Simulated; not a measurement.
# Ir2P2, PBE +U: a self-consistent calculation at fixed positions

Program: an electronic-structure code (development build), plane waves with its own PAW datasets. The cell is a known structure type with other elements put in, at an estimated volume. It was generated, and needn't be a real material.

## Input

Lengths are in Å, energies in eV and positions fractional. Keys for the starting density, mixing and convergence are left out.

```yaml
crystal:
  lattice:
    - [5.1807442, 2.5903721, 2.5903721]
    - [2.5903721, 5.1807442, 2.5903721]
    - [2.5903721, 2.5903721, 5.1807442]
  atoms:
    - { symbol: Ir, position: [0.0, 0.0, 0.0], spin: 4.0 }
    - { symbol: Ir, position: [0.5, 0.5, 0.5], spin: 4.0 }
    - { symbol: P, position: [0.25, 0.25, 0.25] }
    - { symbol: P, position: [0.75, 0.75, 0.75] }
kpoints:
  mp_grid: { grid: [6, 6, 6], shift: [0.0, 0.0, 0.0] }
magnetization:
  spin_polarized: true
scf:
  occupations: { method: fermi_dirac }
hamiltonian:
  pseudopotentials: { kind: paw }
  xc: pbe
  hubbard:
    projectors: all-electron-ortho-atomic
    sites: [{ species: Ir, l: d, u_eff: 2.13 }]
basis:
  ecutwfc: 420
```

## Result

- Free energy: -25377.8997 eV per cell, -6344.4749 eV per atom (its zero depends on the PAW datasets)
- Energy extrapolated to zero smearing: -25377.8588 eV per cell
- Valence electrons: 44
- k-points at the start of the run: 32
- Spin: collinear, with every site's spin moment under 0.01 μB

Electrons near each atom are the smooth valence density's integral over a sphere (radii in Å: Ir 1.40, P 1.39). The spheres may overlap, only waves up to 11 Å⁻¹ are summed, and the values aren't ionic charges.

| Atom | Electrons |
|---|---|
| Ir 1 | 15.88 |
| Ir 2 | 15.88 |
| P 3 | 4.48 |
| P 4 | 4.48 |

Long-wave Fourier components of the smooth valence density, as its integral over the cell times exp(-iG·r), in electrons:

| h k l | d, Å | Re | Im |
|---|---|---|---|
| 1 0 1 | 2.991 | 16.5 | 0.00 |
| 1 1 0 | 2.991 | 16.5 | 0.00 |
| 0 1 1 | 2.991 | 16.5 | 0.00 |
| 2 2 2 | 2.991 | 16.5 | 0.00 |
| 1 1 2 | 2.590 | 19.1 | 0.00 |
| 2 1 1 | 2.590 | 19.1 | 0.00 |
| 1 2 1 | 2.590 | 19.1 | 0.00 |
| 3 2 3 | 1.832 | 9.82 | 0.00 |
| 0 1 -1 | 1.832 | 9.82 | 0.00 |
| 1 0 -1 | 1.832 | 9.82 | 0.00 |
| 1 -1 0 | 1.832 | 9.82 | 0.00 |
| 2 3 3 | 1.832 | 9.82 | 0.00 |
| 3 3 2 | 1.832 | 9.82 | 0.00 |
| 3 2 1 | 1.562 | 6.77 | 0.00 |

This state isn't known to be the ground state.
